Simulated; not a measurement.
# Cs2Fe2F6, a composed functional: a self-consistent calculation at fixed positions

Program: an electronic-structure code (development build), plane waves with its own PAW datasets. The cell is a known structure type with other elements put in, then strained and with its atoms displaced. It was generated, and needn't be a real material.

## Input

Lengths are in Å, energies in eV and positions fractional. Keys for the starting density, mixing and convergence are left out.

```yaml
crystal:
  lattice:
    - [6.142161, -0.004709, 0.034554]
    - [-3.075158, 5.310477, -0.027492]
    - [0.028939, -0.009879, 5.063946]
  atoms:
    - { symbol: Cs, position: [0.368333, 0.687903, 0.723093] }
    - { symbol: Cs, position: [0.684487, 0.341946, 0.278867] }
    - { symbol: Fe, position: [0.002723, 0.010165, 0.031214] }
    - { symbol: Fe, position: [0.003106, 0.005042, 0.505832] }
    - { symbol: F, position: [0.100806, 0.814101, 0.248567] }
    - { symbol: F, position: [0.312039, 0.185626, 0.765311] }
    - { symbol: F, position: [0.107399, 0.243072, 0.281322] }
    - { symbol: F, position: [0.788839, 0.143362, 0.734349] }
    - { symbol: F, position: [0.678401, 0.836924, 0.239525] }
    - { symbol: F, position: [0.832834, 0.671664, 0.732434] }
kpoints:
  mp_grid: { grid: [2, 2, 2], shift: [0, 0, 0] }
magnetization:
  spin_polarized: false
scf:
  occupations: { method: fermi_dirac, width: 0.0741 }
hamiltonian:
  pseudopotentials: { kind: paw }
  xc: { exchange: pbe, correlation: pbe, exx: { coeff: 0.336 } }
basis:
  ecutwfc: 420
```

## Result

The hybrid ran on the mesh above. Its free energy and density were then corrected to a 4×4×4 mesh, by adding the change that a PBE run showed between the two meshes.

- Free energy: -25163.4172 eV per cell, -2516.3417 eV per atom (its zero depends on the PAW datasets)
- Valence electrons: 92
- k-points at the start of the run: 8
- Spin: not polarised

Electrons near each atom are the smooth valence density's integral over a sphere (radii in Å: Cs 1.40, Fe 1.40, F 0.96). The spheres may overlap, only waves up to 11 Å⁻¹ are summed, and the values aren't ionic charges.

| Atom | Electrons |
|---|---|
| Cs 1 | 6.72 |
| Cs 2 | 6.73 |
| Fe 3 | 16.07 |
| Fe 4 | 16.24 |
| F 5 | 6.77 |
| F 6 | 6.73 |
| F 7 | 6.95 |
| F 8 | 6.72 |
| F 9 | 6.75 |
| F 10 | 6.73 |

Long-wave Fourier components of the smooth valence density, as its integral over the cell times exp(-iG·r), in electrons:

| h k l | d, Å | Re | Im |
|---|---|---|---|
| 1 -1 0 | 5.320 | 32.4 | 0.18 |
| 1 0 0 | 5.313 | 31.2 | 4.67 |
| 0 1 0 | 5.308 | 32.0 | -1.07 |
| 0 0 1 | 5.064 | -3.84 | -1.98 |
| 1 -1 1 | 3.689 | 1.41 | -4.07 |
| 1 0 1 | 3.680 | -1.71 | -8.55 |
| 0 1 -1 | 3.671 | -1.50 | 4.33 |
| 0 1 1 | 3.657 | 3.08 | -3.31 |
| 1 0 -1 | 3.651 | -0.69 | 7.00 |
| 1 -1 -1 | 3.646 | -0.88 | 3.00 |
| 2 -1 0 | 3.071 | 20.0 | -7.35 |
| 1 -2 0 | 3.068 | 19.2 | 6.38 |
| 1 1 0 | 3.064 | 18.8 | -1.84 |
| 2 -2 0 | 2.660 | 7.80 | -1.10 |

This state isn't known to be the ground state.
